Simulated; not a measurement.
# Ge2Mn2Ca, PBEsol: a self-consistent calculation at fixed positions

Program: an electronic-structure code (development build), plane waves with its own PAW datasets. The cell is strained, with displaced atoms. It was generated, and needn't be a real material.

## Input

Lengths are in Å, energies in eV and positions fractional. Keys for the starting density, mixing and convergence are left out.

```yaml
crystal:
  lattice:
    - [-0.018763, 4.195358, 0.009426]
    - [4.239035, -0.018763, 0.005865]
    - [2.102485, 2.076, -5.507809]
  atoms:
    - { symbol: Ge, position: [0.398894, 0.404155, 0.193358] }
    - { symbol: Ge, position: [0.571248, 0.540285, 0.791448] }
    - { symbol: Mn, position: [0.756867, 0.262779, 0.493947] }
    - { symbol: Mn, position: [0.188703, 0.629205, 0.5082] }
    - { symbol: Ca, position: [0.033385, 0.070496, 0.941415] }
kpoints:
  mp_grid: { grid: [5, 5, 3], shift: [0.0, 0.5, 0.5] }
magnetization:
  spin_polarized: false
scf:
  occupations: { method: fermi_dirac }
  lower_state_search: "off"
hamiltonian:
  pseudopotentials: { kind: paw }
  xc: pbesol
basis:
  ecutwfc: 420
```

## Result

- Free energy: -18036.6106 eV per cell, -3607.3221 eV per atom (its zero depends on the PAW datasets)
- Energy extrapolated to zero smearing: -18036.4908 eV per cell
- Valence electrons: 68
- k-points at the start of the run: 38
- Spin: not polarised

Electrons near each atom are the smooth valence density's integral over a sphere (radii in Å: Ge 1.40, Mn 1.40, Ca 1.40). The spheres may overlap, only waves up to 11 Å⁻¹ are summed, and the values aren't ionic charges.

| Atom | Electrons |
|---|---|
| Ge 1 | 13.14 |
| Ge 2 | 13.27 |
| Mn 3 | 14.33 |
| Mn 4 | 14.42 |
| Ca 5 | 8.54 |

Long-wave Fourier components of the smooth valence density, as its integral over the cell times exp(-iG·r), in electrons:

| h k l | d, Å | Re | Im |
|---|---|---|---|
| 0 0 1 | 5.515 | -11.6 | 3.47 |
| 0 1 0 | 3.961 | -23.0 | -9.75 |
| 0 1 1 | 3.953 | 0.71 | -0.95 |
| 1 0 0 | 3.927 | -7.13 | -2.35 |
| 1 0 1 | 3.915 | -13.7 | -1.92 |
| 1 -1 0 | 2.995 | 4.58 | 3.17 |
| 1 1 1 | 2.969 | 7.84 | -4.12 |
| 0 1 -1 | 2.781 | 14.1 | -0.47 |
| 0 1 2 | 2.774 | 7.80 | 1.89 |
| 1 0 -1 | 2.771 | 3.58 | -3.56 |
| 1 0 2 | 2.759 | 14.2 | 4.36 |
| 0 0 2 | 2.758 | 8.29 | 1.79 |
| 1 -1 -1 | 2.633 | 26.8 | -4.13 |
| 1 -1 1 | 2.631 | 29.4 | -0.64 |

This state isn't known to be the ground state.
